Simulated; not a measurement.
# Cu2H2, PBE: a self-consistent calculation at fixed positions

Program: an electronic-structure code (development build), plane waves with its own PAW datasets. The cell matches entry 9008866 of the Crystallography Open Database, at 0.974 times its volume per atom.

## Input

Lengths are in Å, energies in eV and positions fractional. Keys for the starting density, mixing and convergence are left out.

```yaml
crystal:
  lattice:
    - [1.433615, 2.483092, 0.0]
    - [-1.433615, 2.483092, 0.0]
    - [0.0, 0.0, 4.572899]
  atoms:
    - { symbol: Cu, position: [0.33333, 0.33334, 0.0] }
    - { symbol: Cu, position: [0.66666, 0.66667, 0.5] }
    - { symbol: H, position: [0.33333, 0.33334, 0.385] }
    - { symbol: H, position: [0.66666, 0.66667, 0.885] }
kpoints:
  mp_grid: { grid: [7, 7, 4], shift: [0.0, 0.0, 0.5] }
magnetization:
  spin_polarized: false
scf:
  occupations: { method: cold, width: 0.1415 }
  lower_state_search: "off"
hamiltonian:
  pseudopotentials: { kind: paw }
  xc: pbe
basis:
  ecutwfc: 420
```

## Result

- Free energy: -13281.5542 eV per cell, -3320.3886 eV per atom (its zero depends on the PAW datasets)
- Energy extrapolated to zero smearing: -13281.5542 eV per cell
- Valence electrons: 40
- k-points at the start of the run: 16
- Spin: not polarised

Electrons near each atom are the smooth valence density's integral over a sphere (radii in Å: Cu 1.40, H 0.66). The spheres may overlap, only waves up to 11 Å⁻¹ are summed, and the values aren't ionic charges.

| Atom | Electrons |
|---|---|
| Cu 1 | 18.63 |
| Cu 2 | 18.63 |
| H 3 | 0.73 |
| H 4 | 0.73 |

Long-wave Fourier components of the smooth valence density, as its integral over the cell times exp(-iG·r), in electrons:

| h k l | d, Å | Re | Im |
|---|---|---|---|
| 1 0 0 | 2.483 | -13.7 | 0.00 |
| 0 1 0 | 2.483 | -13.7 | 0.00 |
| 1 1 0 | 2.483 | -13.7 | 0.00 |
| 0 0 2 | 2.286 | 25.2 | 1.02 |
| 0 1 1 | 2.182 | -0.56 | -20.4 |
| 0 1 -1 | 2.182 | 0.56 | -20.4 |
| 1 0 1 | 2.182 | -0.56 | -20.4 |
| 1 0 -1 | 2.182 | 0.56 | -20.4 |
| 1 1 1 | 2.182 | 0.56 | 20.4 |
| 1 1 -1 | 2.182 | -0.56 | 20.4 |
| 0 1 2 | 1.682 | -9.82 | -0.32 |
| 0 1 -2 | 1.682 | -9.82 | 0.32 |
| 1 0 2 | 1.682 | -9.82 | -0.32 |
| 1 0 -2 | 1.682 | -9.82 | 0.32 |

This state isn't known to be the ground state.
